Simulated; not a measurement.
# N4Be4Ca2, BLYP: a self-consistent calculation at fixed positions

Program: an electronic-structure code (development build), plane waves with its own PAW datasets. The cell is strained, with displaced atoms. It was generated, and needn't be a real material.

## Input

Lengths are in Å, energies in eV and positions fractional. Keys for the starting density, mixing and convergence are left out.

```yaml
crystal:
  lattice:
    - [-2.821677, 2.782069, 3.450806]
    - [2.817332, -2.805188, 3.465984]
    - [2.79266, 2.776171, -3.469496]
  atoms:
    - { symbol: "N", position: [0.325854, 0.812364, 0.164346] }
    - { symbol: "N", position: [0.825214, 0.671843, 0.483565] }
    - { symbol: "N", position: [0.642936, 0.166567, 0.839946] }
    - { symbol: "N", position: [0.174732, 0.351137, 0.500242] }
    - { symbol: Be, position: [0.886414, 0.381975, 0.274941] }
    - { symbol: Be, position: [0.382602, 0.130946, 0.508339] }
    - { symbol: Be, position: [0.107934, 0.633897, 0.736381] }
    - { symbol: Be, position: [0.621092, 0.854875, 0.477867] }
    - { symbol: Ca, position: [0.236006, 0.266718, 0.002319] }
    - { symbol: Ca, position: [0.752036, 0.744816, 0.012141] }
kpoints:
  mp_grid: { grid: [4, 4, 5], shift: [0.5, 0.5, 0.5] }
magnetization:
  spin_polarized: false
scf:
  occupations: { method: fermi_dirac }
  lower_state_search: "off"
hamiltonian:
  pseudopotentials: { kind: paw }
  xc: blyp
basis:
  ecutwfc: 420
```

## Result

- Free energy: -5570.5735 eV per cell, -557.0574 eV per atom (its zero depends on the PAW datasets)
- Energy extrapolated to zero smearing: -5570.5735 eV per cell
- Valence electrons: 48
- k-points at the start of the run: 40
- Spin: not polarised

Electrons near each atom are the smooth valence density's integral over a sphere (radii in Å: N 1.02, Be 1.31, Ca 1.40). The spheres may overlap, only waves up to 11 Å⁻¹ are summed, and the values aren't ionic charges.

| Atom | Electrons |
|---|---|
| N 1 | 5.08 |
| N 2 | 5.18 |
| N 3 | 5.02 |
| N 4 | 5.11 |
| Be 5 | 4.13 |
| Be 6 | 3.70 |
| Be 7 | 3.80 |
| Be 8 | 3.95 |
| Ca 9 | 8.54 |
| Ca 10 | 8.54 |

Long-wave Fourier components of the smooth valence density, as the integral over the cell of the density times exp(-iG·r), in electrons:

| h k l | d, Å | Re | Im |
|---|---|---|---|
| 1 0 -1 | 4.360 | -0.51 | 0.56 |
| 0 1 0 | 4.354 | -1.93 | 0.79 |
| 0 1 -1 | 4.347 | -1.69 | -0.99 |
| 1 0 0 | 4.318 | 0.04 | -0.41 |
| 1 -1 0 | 3.969 | 7.72 | 0.95 |
| 0 0 1 | 3.928 | 7.62 | -1.19 |
| 1 1 -1 | 3.458 | 6.32 | -0.17 |
| 1 -1 -1 | 2.805 | 3.06 | 1.01 |
| 1 -1 1 | 2.779 | 4.22 | -0.19 |
| 0 2 -1 | 2.612 | -13.8 | -1.16 |
| 1 1 -2 | 2.603 | -13.7 | 0.86 |
| 2 0 -1 | 2.602 | -13.3 | -2.70 |
| 1 1 0 | 2.588 | -13.8 | 0.89 |
| 1 -2 0 | 2.365 | -8.30 | -0.96 |

This state isn't known to be the ground state.
